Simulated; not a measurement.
# V4Ge2, r2SCAN: a self-consistent calculation at fixed positions

Program: an electronic-structure code (development build), plane waves with its own PAW datasets. The cell is a known structure type with other elements put in, then strained and with its atoms displaced. It was generated, and needn't be a real material.

## Input

Lengths are in Å, energies in eV and positions fractional. Keys for the starting density, mixing and convergence are left out.

```yaml
crystal:
  lattice:
    - [2.082501, 3.622782, 0.013362]
    - [-2.087515, 3.625677, 0.01154]
    - [0.002263, 0.017863, 5.167205]
  atoms:
    - { symbol: V, position: [0.334938, 0.323651, 0.748686] }
    - { symbol: V, position: [0.682, 0.658353, 0.227199] }
    - { symbol: V, position: [0.984663, 0.005236, 0.983862] }
    - { symbol: V, position: [0.973142, 0.014672, 0.483433] }
    - { symbol: Ge, position: [0.329245, 0.297212, 0.260604] }
    - { symbol: Ge, position: [0.674695, 0.693387, 0.756324] }
kpoints:
  mp_grid: { grid: [5, 5, 4], shift: [0.5, 0.5, 0.0] }
magnetization:
  spin_polarized: false
scf:
  occupations: { method: fermi_dirac }
  lower_state_search: "off"
hamiltonian:
  pseudopotentials: { kind: paw }
  xc: r2scan
basis:
  ecutwfc: 500
```

## Result

- Free energy: -20274.8125 eV per cell, -3379.1354 eV per atom (its zero depends on the PAW datasets)
- Energy extrapolated to zero smearing: -20274.7090 eV per cell
- Valence electrons: 80
- k-points at the start of the run: 51
- Spin: not polarised

Electrons near each atom are the smooth valence density's integral over a sphere (radii in Å: V 1.40, Ge 1.40). The spheres may overlap, only waves up to 11 Å⁻¹ are summed, and the values aren't ionic charges.

| Atom | Electrons |
|---|---|
| V 1 | 12.71 |
| V 2 | 12.70 |
| V 3 | 12.53 |
| V 4 | 12.50 |
| Ge 5 | 13.66 |
| Ge 6 | 13.68 |

Long-wave Fourier components of the smooth valence density, as its integral over the cell times exp(-iG·r), in electrons:

| h k l | d, Å | Re | Im |
|---|---|---|---|
| 0 0 1 | 5.167 | 1.17 | 0.10 |
| 1 1 0 | 3.624 | -6.08 | 1.06 |
| 0 1 0 | 3.617 | 2.71 | -1.95 |
| 1 0 0 | 3.612 | 0.08 | 3.14 |
| 1 1 1 | 2.977 | -0.33 | -1.81 |
| 0 1 1 | 2.967 | -4.49 | 2.78 |
| 1 0 1 | 2.966 | -2.56 | 0.82 |
| 0 1 -1 | 2.959 | 3.42 | 2.33 |
| 1 1 -1 | 2.958 | -0.49 | -2.04 |
| 1 0 -1 | 2.955 | 2.09 | 2.12 |
| 0 0 2 | 2.584 | -17.8 | 2.68 |
| 1 1 2 | 2.111 | 26.8 | 3.15 |
| 1 0 2 | 2.106 | 25.6 | 3.79 |
| 0 1 2 | 2.105 | 24.2 | 2.82 |

This state isn't known to be the ground state.
